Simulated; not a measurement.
# FeCo, a composed functional: a self-consistent calculation at fixed positions

Program: an electronic-structure code (development build), plane waves with its own PAW datasets. The cell is a known structure type with other elements put in, at an estimated volume. It was generated, and needn't be a real material.

## Input

Lengths are in Å, energies in eV and positions fractional. Keys for the starting density, mixing and convergence are left out.

```yaml
crystal:
  lattice:
    - [2.823767, 0.0, 0.0]
    - [0.0, 2.823767, 0.0]
    - [0.0, 0.0, 2.823767]
  atoms:
    - { symbol: Fe, position: [0.5, 0.5, 0.5], spin: 4.0 }
    - { symbol: Co, position: [0.0, 0.0, 0.0], spin: -3.0 }
kpoints:
  mp_grid: { grid: [4, 4, 4], shift: [0, 0, 0] }
magnetization:
  spin_polarized: true
scf:
  occupations: { method: fermi_dirac, width: 0.0119 }
hamiltonian:
  pseudopotentials: { kind: paw }
  xc: { exchange: pbesol, correlation: pbesol, exx: { coeff: 0.099 } }
basis:
  ecutwfc: 420
```

## Result

The hybrid ran on the mesh above. Its free energy and density were then corrected to a 6×6×6 mesh, by adding the change that a PBEsol run showed between the two meshes.

- Free energy: -9548.1400 eV per cell, -4774.0700 eV per atom (its zero depends on the PAW datasets)
- Valence electrons: 33
- Spin: collinear
- Total spin moment of the cell: about 4.5 μB

Electrons near each atom are the smooth valence density's integral over a sphere (radii in Å: Fe 1.40, Co 1.39). The spheres may overlap, only waves up to 11 Å⁻¹ are summed, and the values aren't ionic charges. The spin moments are the program's own, from other spheres that don't overlap.

| Atom | Electrons | Spin moment, μB |
|---|---|---|
| Fe 1 | 15.94 | 3.12 |
| Co 2 | 16.97 | 1.95 |

Long-wave Fourier components of the smooth valence density, as its integral over the cell times exp(-iG·r), in electrons:

| h k l | d, Å | Re | Im |
|---|---|---|---|
| 0 0 1 | 2.824 | 1.20 | 0.00 |
| 0 1 0 | 2.824 | 1.20 | 0.00 |
| 1 0 0 | 2.824 | 1.20 | 0.00 |
| 0 1 1 | 1.997 | 17.8 | 0.00 |
| 0 1 -1 | 1.997 | 17.8 | 0.00 |
| 1 0 1 | 1.997 | 17.8 | 0.00 |
| 1 0 -1 | 1.997 | 17.8 | 0.00 |
| 1 1 0 | 1.997 | 17.8 | 0.00 |
| 1 -1 0 | 1.997 | 17.8 | 0.00 |
| 1 1 1 | 1.630 | 1.15 | 0.00 |
| 1 1 -1 | 1.630 | 1.15 | 0.00 |
| 1 -1 1 | 1.630 | 1.15 | 0.00 |
| 1 -1 -1 | 1.630 | 1.15 | 0.00 |
| 0 0 2 | 1.412 | 11.9 | 0.00 |

This state isn't known to be the ground state.
